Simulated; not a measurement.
# Cl8Cd2Li4, a composed functional: a self-consistent calculation at fixed positions

Program: an electronic-structure code (development build), plane waves with its own PAW datasets. The cell is a crystal's, with a point defect. It was generated, and needn't be a real material.

## Input

Lengths are in Å, energies in eV and positions fractional. Keys for the starting density, mixing and convergence are left out.

```yaml
crystal:
  lattice:
    - [0.017546, 5.273045, 5.288592]
    - [5.18128, 0.099575, 5.206562]
    - [5.251598, 5.261334, 0.029257]
  atoms:
    - { symbol: Cl, position: [0.226289, 0.244899, 0.282143] }
    - { symbol: Cl, position: [0.261362, 0.744558, 0.746788] }
    - { symbol: Cl, position: [0.252383, 0.239502, 0.748607] }
    - { symbol: Cl, position: [0.747226, 0.249034, 0.744469] }
    - { symbol: Cl, position: [0.746407, 0.24096, 0.249505] }
    - { symbol: Cl, position: [0.758464, 0.759341, 0.73775] }
    - { symbol: Cl, position: [0.234039, 0.748553, 0.244838] }
    - { symbol: Cl, position: [0.754474, 0.75274, 0.25655] }
    - { symbol: Cd, position: [0.502412, 0.501604, 0.494328] }
    - { symbol: Li, position: [0.993955, 0.500394, 0.48506] }
    - { symbol: Li, position: [0.499675, 0.505595, 0.007908] }
    - { symbol: Li, position: [0.506111, 0.986945, 0.485555] }
    - { symbol: Cd, position: [0.136238, 0.110287, 0.134453] }
    - { symbol: Li, position: [0.88317, 0.862767, 0.884404] }
kpoints:
  mp_grid: { grid: [3, 3, 3], shift: [0.0, 0.0, 0.5] }
magnetization:
  spin_polarized: false
scf:
  occupations: { method: fermi_dirac, width: 0.143 }
  lower_state_search: "off"
hamiltonian:
  pseudopotentials: { kind: paw }
  xc: { exchange: r2scan, correlation: pbe }
basis:
  ecutwfc: 500
```

## Result

- Free energy: -26048.9679 eV per cell, -1860.6406 eV per atom (its zero depends on the PAW datasets)
- Energy extrapolated to zero smearing: -26048.9679 eV per cell
- Valence electrons: 108
- k-points at the start of the run: 14
- Spin: not polarised

Electrons near each atom are the smooth valence density's integral over a sphere (radii in Å: Cl 1.28, Cd 1.40, Li 1.40). The spheres may overlap, only waves up to 11 Å⁻¹ are summed, and the values aren't ionic charges.

| Atom | Electrons |
|---|---|
| Cl 1 | 6.38 |
| Cl 2 | 6.30 |
| Cl 3 | 6.34 |
| Cl 4 | 6.30 |
| Cl 5 | 6.35 |
| Cl 6 | 6.28 |
| Cl 7 | 6.45 |
| Cl 8 | 6.31 |
| Cd 9 | 18.55 |
| Li 10 | 2.68 |
| Li 11 | 2.52 |
| Li 12 | 2.65 |
| Cd 13 | 19.15 |
| Li 14 | 3.12 |

Long-wave Fourier components of the smooth valence density, as its integral over the cell times exp(-iG·r), in electrons:

| h k l | d, Å | Re | Im |
|---|---|---|---|
| 1 1 1 | 6.083 | -23.3 | -9.85 |
| 1 0 0 | 6.055 | -5.46 | -11.0 |
| 0 0 1 | 6.038 | -8.60 | -12.4 |
| 0 1 0 | 5.930 | -3.72 | -8.80 |
| 1 1 0 | 5.232 | 15.0 | -14.9 |
| 1 0 1 | 5.216 | 12.7 | -15.8 |
| 0 1 1 | 5.207 | 15.2 | -13.5 |
| 2 1 1 | 3.734 | -3.75 | 1.19 |
| 1 1 2 | 3.717 | -3.82 | -1.55 |
| 1 0 -1 | 3.710 | 29.8 | 0.38 |
| 1 2 1 | 3.672 | -3.85 | -0.70 |
| 0 1 -1 | 3.655 | 29.6 | 2.24 |
| 1 -1 0 | 3.654 | 29.7 | -2.23 |
| 2 1 2 | 3.176 | -24.7 | 9.76 |

This state isn't known to be the ground state.
